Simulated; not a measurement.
# BeSe, r2SCAN: a self-consistent calculation at fixed positions

Program: an electronic-structure code (development build), plane waves with its own PAW datasets. The cell is a known structure type with other elements put in, at an estimated volume. It was generated, and needn't be a real material.

## Input

Lengths are in Å, energies in eV and positions fractional. Keys for the starting density, mixing and convergence are left out.

```yaml
crystal:
  lattice:
    - [0.0, 2.709098, 2.709098]
    - [2.709098, 0.0, 2.709098]
    - [2.709098, 2.709098, 0.0]
  atoms:
    - { symbol: Be, position: [0.0, 0.0, 0.0] }
    - { symbol: Se, position: [0.5, 0.5, 0.5] }
kpoints:
  mp_grid: { grid: [6, 6, 6], shift: [0.0, 0.0, 0.0] }
magnetization:
  spin_polarized: false
scf:
  occupations: { method: fermi_dirac }
  lower_state_search: "off"
hamiltonian:
  pseudopotentials: { kind: paw }
  xc: r2scan
basis:
  ecutwfc: 500
```

## Result

- Free energy: -5571.5195 eV per cell, -2785.7598 eV per atom (its zero depends on the PAW datasets)
- Energy extrapolated to zero smearing: -5571.5158 eV per cell
- Valence electrons: 18
- k-points at the start of the run: 16
- Spin: not polarised

Electrons near each atom are the smooth valence density's integral over a sphere (radii in Å: Be 1.31, Se 1.40). The spheres may overlap, only waves up to 11 Å⁻¹ are summed, and the values aren't ionic charges.

| Atom | Electrons |
|---|---|
| Be 1 | 1.13 |
| Se 2 | 14.98 |

Long-wave Fourier components of the smooth valence density, as the integral over the cell of the density times exp(-iG·r), in electrons:

| h k l | d, Å | Re | Im |
|---|---|---|---|
| 0 0 1 | 3.128 | -10.8 | 0.00 |
| 0 1 0 | 3.128 | -10.8 | 0.00 |
| 1 0 0 | 3.128 | -10.8 | 0.00 |
| 1 1 1 | 3.128 | -10.8 | 0.00 |
| 0 1 1 | 2.709 | 10.3 | 0.00 |
| 1 0 1 | 2.709 | 10.3 | 0.00 |
| 1 1 0 | 2.709 | 10.3 | 0.00 |
| 0 1 -1 | 1.916 | 7.36 | 0.00 |
| 1 0 -1 | 1.916 | 7.36 | 0.00 |
| 1 1 2 | 1.916 | 7.36 | 0.00 |
| 1 2 1 | 1.916 | 7.36 | 0.00 |
| 1 -1 0 | 1.916 | 7.36 | 0.00 |
| 2 1 1 | 1.916 | 7.36 | 0.00 |
| 0 1 2 | 1.634 | -6.26 | 0.00 |

This state isn't known to be the ground state.
